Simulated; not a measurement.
# Au2Cd2, PBE: a self-consistent calculation at fixed positions

Program: an electronic-structure code (development build), plane waves with its own PAW datasets. The cell is strained, with displaced atoms. It was generated, and needn't be a real material.

## Input

Lengths are in Å, energies in eV and positions fractional. Keys for the starting density, mixing and convergence are left out.

```yaml
crystal:
  lattice:
    - [6.641486, 0.048639, -0.015575]
    - [0.024319, 3.25847, 0.00111]
    - [-0.007788, 0.00111, 3.305628]
  atoms:
    - { symbol: Au, position: [0.01193, 0.030875, 0.9823] }
    - { symbol: Au, position: [0.438131, 0.955324, 0.008913] }
    - { symbol: Cd, position: [0.233709, 0.573215, 0.424612] }
    - { symbol: Cd, position: [0.741669, 0.50803, 0.497698] }
kpoints:
  mp_grid: { grid: [3, 6, 5], shift: [0.0, 0.5, 0.0] }
magnetization:
  spin_polarized: false
scf:
  occupations: { method: fermi_dirac, width: 0.0145 }
  lower_state_search: "off"
hamiltonian:
  pseudopotentials: { kind: paw }
  xc: pbe
basis:
  ecutwfc: 420
```

## Result

- Free energy: -42806.6468 eV per cell, -10701.6617 eV per atom (its zero depends on the PAW datasets)
- Energy extrapolated to zero smearing: -42806.6466 eV per cell
- Valence electrons: 78
- k-points at the start of the run: 45
- Spin: not polarised

Electrons near each atom are the smooth valence density's integral over a sphere (radii in Å: Au 1.40, Cd 1.40). The spheres may overlap, only waves up to 11 Å⁻¹ are summed, and the values aren't ionic charges.

| Atom | Electrons |
|---|---|
| Au 1 | 17.98 |
| Au 2 | 18.07 |
| Cd 3 | 19.27 |
| Cd 4 | 18.72 |

Long-wave Fourier components of the smooth valence density, as its integral over the cell times exp(-iG·r), in electrons:

| h k l | d, Å | Re | Im |
|---|---|---|---|
| 1 0 0 | 6.641 | 2.13 | -7.67 |
| 2 0 0 | 3.320 | -6.63 | 2.64 |
| 0 0 1 | 3.306 | -1.73 | -6.06 |
| 0 1 0 | 3.258 | -2.47 | 8.10 |
| 1 0 -1 | 2.965 | 6.29 | -8.05 |
| 1 0 1 | 2.954 | -5.75 | -5.47 |
| 1 1 0 | 2.942 | 6.77 | -11.1 |
| 1 -1 0 | 2.908 | -5.70 | -1.81 |
| 2 0 -1 | 2.348 | 36.2 | 2.39 |
| 2 1 0 | 2.343 | 34.3 | 2.59 |
| 2 0 1 | 2.337 | 34.9 | 13.7 |
| 0 1 1 | 2.321 | 39.1 | 0.99 |
| 0 1 -1 | 2.320 | 34.0 | -9.15 |
| 2 -1 0 | 2.309 | 35.6 | 12.9 |

This state isn't known to be the ground state.
